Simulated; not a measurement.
# Li2Cu4O8, PBE +U: a self-consistent calculation at fixed positions

Program: an electronic-structure code (development build), plane waves with its own PAW datasets. The cell is a known structure type with other elements put in, at an estimated volume. It was generated, and needn't be a real material.

## Input

Lengths are in Å, energies in eV and positions fractional. Keys for the starting density, mixing and convergence are left out.

```yaml
crystal:
  lattice:
    - [0.0, 4.17975231, 4.17975231]
    - [4.17975231, 0.0, 4.17975231]
    - [4.17975231, 4.17975231, 0.0]
  atoms:
    - { symbol: Li, position: [0.125, 0.125, 0.125] }
    - { symbol: Li, position: [0.875, 0.875, 0.875] }
    - { symbol: Cu, position: [0.5, 0.5, 0.5], spin: 1.0 }
    - { symbol: Cu, position: [0.0, 0.5, 0.5], spin: 1.0 }
    - { symbol: Cu, position: [0.5, 0.5, 0.0], spin: 1.0 }
    - { symbol: Cu, position: [0.5, 0.0, 0.5], spin: 1.0 }
    - { symbol: O, position: [0.2628, 0.2628, 0.2628] }
    - { symbol: O, position: [0.2884, 0.7372, 0.7372] }
    - { symbol: O, position: [0.2628, 0.2628, 0.7116] }
    - { symbol: O, position: [0.7372, 0.2884, 0.7372] }
    - { symbol: O, position: [0.7116, 0.2628, 0.2628] }
    - { symbol: O, position: [0.7372, 0.7372, 0.7372] }
    - { symbol: O, position: [0.2628, 0.7116, 0.2628] }
    - { symbol: O, position: [0.7372, 0.7372, 0.2884] }
kpoints:
  mp_grid: { grid: [4, 4, 4], shift: [0.0, 0.0, 0.0] }
magnetization:
  spin_polarized: true
scf:
  occupations: { method: fermi_dirac }
hamiltonian:
  pseudopotentials: { kind: paw }
  xc: pbe
  hubbard:
    projectors: all-electron-ortho-atomic
    sites: [{ species: Cu, l: d, u_eff: 1.13 }]
basis:
  ecutwfc: 420
```

## Result

- Free energy: -31437.9619 eV per cell, -2245.5687 eV per atom (its zero depends on the PAW datasets)
- Energy extrapolated to zero smearing: -31437.8474 eV per cell
- Valence electrons: 130
- k-points at the start of the run: 8
- Spin: collinear
- Total spin moment of the cell: about 5.9 μB

Electrons near each atom are the smooth valence density's integral over a sphere (radii in Å: Li 1.40, Cu 1.40, O 0.95). The spheres may overlap, only waves up to 11 Å⁻¹ are summed, and the values aren't ionic charges. The spin moments are the program's own, from other spheres that don't overlap.

| Atom | Electrons | Spin moment, μB |
|---|---|---|
| Li 1 | 3.27 | 0.01 |
| Li 2 | 3.27 | 0.01 |
| Cu 3 | 19.24 | 0.66 |
| Cu 4 | 19.24 | 0.66 |
| Cu 5 | 19.24 | 0.66 |
| Cu 6 | 19.24 | 0.66 |
| O 7 | 5.56 | 0.36 |
| O 8 | 5.56 | 0.36 |
| O 9 | 5.56 | 0.36 |
| O 10 | 5.56 | 0.36 |
| O 11 | 5.56 | 0.36 |
| O 12 | 5.56 | 0.36 |
| O 13 | 5.56 | 0.36 |
| O 14 | 5.56 | 0.36 |

Long-wave Fourier components of the smooth valence density, as its integral over the cell times exp(-iG·r), in electrons:

| h k l | d, Å | Re | Im |
|---|---|---|---|
| 0 0 1 | 4.826 | -35.3 | 0.00 |
| 0 1 0 | 4.826 | -35.3 | 0.00 |
| 1 0 0 | 4.826 | -35.3 | 0.00 |
| 1 1 1 | 4.826 | 35.3 | 0.00 |
| 0 1 -1 | 2.955 | 4.64 | 0.00 |
| 1 0 -1 | 2.955 | 4.64 | 0.00 |
| 1 1 2 | 2.955 | -4.64 | 0.00 |
| 1 2 1 | 2.955 | -4.64 | 0.00 |
| 1 -1 0 | 2.955 | 4.64 | 0.00 |
| 2 1 1 | 2.955 | -4.64 | 0.00 |
| 0 1 2 | 2.521 | -27.5 | 0.00 |
| 0 2 1 | 2.521 | -27.5 | 0.00 |
| 1 0 2 | 2.521 | -27.5 | 0.00 |
| 1 1 -1 | 2.521 | 27.5 | 0.00 |

This state isn't known to be the ground state.
